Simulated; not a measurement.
# SbSe4Na3, PBE: a self-consistent calculation at fixed positions

Program: an electronic-structure code (development build), plane waves with its own PAW datasets. The cell is strained, with displaced atoms. It was generated, and needn't be a real material.

## Input

Lengths are in Å, energies in eV and positions fractional. Keys for the starting density, mixing and convergence are left out.

```yaml
crystal:
  lattice:
    - [-3.910731, 3.822394, 3.595748]
    - [3.86066, -3.797892, 3.521176]
    - [3.908259, 3.79542, -3.571246]
  atoms:
    - { symbol: Sb, position: [0.014999, 0.03033, 0.023632] }
    - { symbol: Se, position: [0.389731, 0.390374, 0.466384] }
    - { symbol: Se, position: [0.63622, 0.001433, 0.978088] }
    - { symbol: Se, position: [0.996217, 0.98929, 0.604529] }
    - { symbol: Se, position: [0.006013, 0.619201, 0.007968] }
    - { symbol: Na, position: [0.982669, 0.493269, 0.460381] }
    - { symbol: Na, position: [0.477168, 0.970084, 0.474549] }
    - { symbol: Na, position: [0.508379, 0.501458, 0.001994] }
kpoints:
  mp_grid: { grid: [4, 4, 4], shift: [0.0, 0.5, 0.5] }
magnetization:
  spin_polarized: false
scf:
  occupations: { method: fermi_dirac }
  lower_state_search: "off"
hamiltonian:
  pseudopotentials: { kind: paw }
  xc: pbe
basis:
  ecutwfc: 420
```

## Result

- Free energy: -32824.9407 eV per cell, -4103.1176 eV per atom (its zero depends on the PAW datasets)
- Energy extrapolated to zero smearing: -32824.9337 eV per cell
- Valence electrons: 106
- k-points at the start of the run: 32
- Spin: not polarised

Electrons near each atom are the smooth valence density's integral over a sphere (radii in Å: Sb 1.40, Se 1.40, Na 1.40). The spheres may overlap, only waves up to 11 Å⁻¹ are summed, and the values aren't ionic charges.

| Atom | Electrons |
|---|---|
| Sb 1 | 13.19 |
| Se 2 | 14.93 |
| Se 3 | 15.14 |
| Se 4 | 14.93 |
| Se 5 | 14.96 |
| Na 6 | 8.21 |
| Na 7 | 8.23 |
| Na 8 | 8.22 |

Long-wave Fourier components of the smooth valence density, as the integral over the cell of the density times exp(-iG·r), in electrons:

| h k l | d, Å | Re | Im |
|---|---|---|---|
| 1 -1 0 | 5.441 | 12.5 | 1.44 |
| 0 0 1 | 5.438 | 7.57 | 1.79 |
| 1 0 -1 | 5.283 | 12.3 | 11.5 |
| 1 0 0 | 5.218 | 12.3 | 0.42 |
| 0 1 0 | 5.213 | 10.8 | 0.40 |
| 0 1 -1 | 5.183 | 9.05 | 1.74 |
| 1 -1 -1 | 3.884 | -6.99 | -3.38 |
| 1 -1 1 | 3.809 | -9.42 | 7.99 |
| 1 1 -1 | 3.558 | 2.05 | -2.16 |
| 2 -1 -1 | 3.131 | -8.28 | -18.0 |
| 1 0 -2 | 3.122 | -0.18 | 19.6 |
| 0 1 1 | 3.100 | 2.94 | 21.3 |
| 2 -1 0 | 3.097 | -5.26 | -25.3 |
| 1 -2 0 | 3.094 | -1.72 | 29.8 |

This state isn't known to be the ground state.
